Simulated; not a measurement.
# SiSc2, a composed functional: a self-consistent calculation at fixed positions

Program: an electronic-structure code (development build), plane waves with its own PAW datasets. The cell is a known structure type with other elements put in, then strained and with its atoms displaced. It was generated, and needn't be a real material.

## Input

Lengths are in Å, energies in eV and positions fractional. Keys for the starting density, mixing and convergence are left out.

```yaml
crystal:
  lattice:
    - [3.711241, -0.093265, 0.002985]
    - [-1.93639, 3.289903, 0.013303]
    - [0.00468, 0.026785, 6.060803]
  atoms:
    - { symbol: Si, position: [0.011418, 0.005188, 0.993061] }
    - { symbol: Sc, position: [0.349348, 0.686942, 0.259608] }
    - { symbol: Sc, position: [0.670827, 0.343806, 0.738332] }
kpoints:
  mp_grid: { grid: [4, 3, 2], shift: [0, 0, 0] }
magnetization:
  spin_polarized: false
scf:
  occupations: { method: gaussian, width: 0.0166 }
hamiltonian:
  pseudopotentials: { kind: paw }
  xc:
    exchange: pbe
    correlation: pbe
    exx: { coeff: 0.227, omega: 0.13 }
basis:
  ecutwfc: 420
```

## Result

The hybrid ran on the mesh above. Its free energy and density were then corrected to a 6×6×3 mesh, by adding the change that a PBE run showed between the two meshes.

- Free energy: -4908.6640 eV per cell, -1636.2213 eV per atom (its zero depends on the PAW datasets)
- Valence electrons: 26
- k-points at the start of the run: 14
- Spin: not polarised

Electrons near each atom are the smooth valence density's integral over a sphere (radii in Å: Si 1.40, Sc 1.40). The spheres may overlap, only waves up to 11 Å⁻¹ are summed, and the values aren't ionic charges.

| Atom | Electrons |
|---|---|
| Si 1 | 3.51 |
| Sc 2 | 9.36 |
| Sc 3 | 9.41 |

Long-wave Fourier components of the smooth valence density, as its integral over the cell times exp(-iG·r), in electrons:

| h k l | d, Å | Re | Im |
|---|---|---|---|
| 0 0 1 | 6.061 | 1.89 | 0.13 |
| 1 -1 0 | 3.290 | -5.13 | -0.30 |
| 0 1 0 | 3.240 | -4.79 | 0.55 |
| 1 0 0 | 3.151 | -5.50 | 0.35 |
| 0 0 2 | 3.030 | -11.3 | -0.05 |
| 1 -1 -1 | 2.895 | -9.18 | -0.35 |
| 1 -1 1 | 2.888 | 11.8 | 0.43 |
| 0 1 1 | 2.868 | 11.8 | -0.95 |
| 0 1 -1 | 2.847 | -9.15 | 0.98 |
| 1 0 1 | 2.803 | -8.71 | 0.52 |
| 1 0 -1 | 2.789 | 11.0 | -0.82 |
| 1 -1 -2 | 2.232 | 5.82 | 0.09 |
| 1 -1 2 | 2.226 | 3.62 | 0.18 |
| 0 1 2 | 2.223 | 3.39 | -0.26 |

This state isn't known to be the ground state.
